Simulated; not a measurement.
# CdF5Cu, a composed functional: a self-consistent calculation at fixed positions

Program: an electronic-structure code (development build), plane waves with its own PAW datasets. The cell is a known structure type with other elements put in, then strained and with its atoms displaced. It was generated, and needn't be a real material.

## Input

Lengths are in Å, energies in eV and positions fractional. Keys for the starting density, mixing and convergence are left out.

```yaml
crystal:
  lattice:
    - [5.530693, -0.000572, 0.072884]
    - [0.031605, 5.089352, -0.038435]
    - [-0.518607, -1.169219, 3.639101]
  atoms:
    - { symbol: Cd, position: [0.99173, 0.014155, 0.022895] }
    - { symbol: F, position: [0.111548, 0.290188, 0.732993] }
    - { symbol: F, position: [0.830475, 0.700853, 0.166005] }
    - { symbol: F, position: [0.506703, 0.483305, 0.459913] }
    - { symbol: F, position: [0.705515, 0.158207, 0.917632] }
    - { symbol: F, position: [0.30785, 0.842161, 0.057306] }
    - { symbol: Cu, position: [0.517086, 0.498325, 0.968703] }
kpoints:
  mp_grid: { grid: [4, 4, 5], shift: [0.5, 0.0, 0.0] }
magnetization:
  spin_polarized: false
scf:
  occupations: { method: methfessel_paxton, width: 0.1413 }
  lower_state_search: "off"
hamiltonian:
  pseudopotentials: { kind: paw }
  xc: { exchange: { rpbe: 0.15, rpw86: 0.85 }, correlation: lda }
basis:
  ecutwfc: 420
```

## Result

- Free energy: -19148.2458 eV per cell, -2735.4637 eV per atom (its zero depends on the PAW datasets)
- Energy extrapolated to zero smearing: -19148.2465 eV per cell
- Valence electrons: 74
- k-points at the start of the run: 40
- Spin: not polarised

Electrons near each atom are the smooth valence density's integral over a sphere (radii in Å: Cd 1.40, F 0.96, Cu 1.40). The spheres may overlap, only waves up to 11 Å⁻¹ are summed, and the values aren't ionic charges.

| Atom | Electrons |
|---|---|
| Cd 1 | 19.21 |
| F 2 | 6.62 |
| F 3 | 6.68 |
| F 4 | 6.69 |
| F 5 | 6.80 |
| F 6 | 6.70 |
| Cu 7 | 18.63 |

Long-wave Fourier components of the smooth valence density, as its integral over the cell times exp(-iG·r), in electrons:

| h k l | d, Å | Re | Im |
|---|---|---|---|
| 1 0 0 | 5.487 | -2.27 | 4.63 |
| 0 1 0 | 4.834 | -3.00 | -2.43 |
| 1 -1 0 | 3.690 | 31.1 | 0.94 |
| 0 0 1 | 3.637 | 37.1 | 1.03 |
| 1 1 0 | 3.568 | 32.4 | -4.27 |
| 0 1 -1 | 3.474 | -4.17 | 5.97 |
| 1 0 -1 | 3.225 | -0.57 | 6.25 |
| 1 1 -1 | 3.072 | 25.3 | -2.19 |
| 1 0 1 | 2.869 | 5.22 | 2.98 |
| 1 -1 1 | 2.815 | 4.56 | -3.20 |
| 2 0 0 | 2.743 | 20.9 | -2.09 |
| 0 1 1 | 2.548 | 19.9 | -0.12 |
| 2 -1 0 | 2.421 | 3.58 | 9.05 |
| 0 2 0 | 2.417 | 16.8 | -1.24 |

This state isn't known to be the ground state.
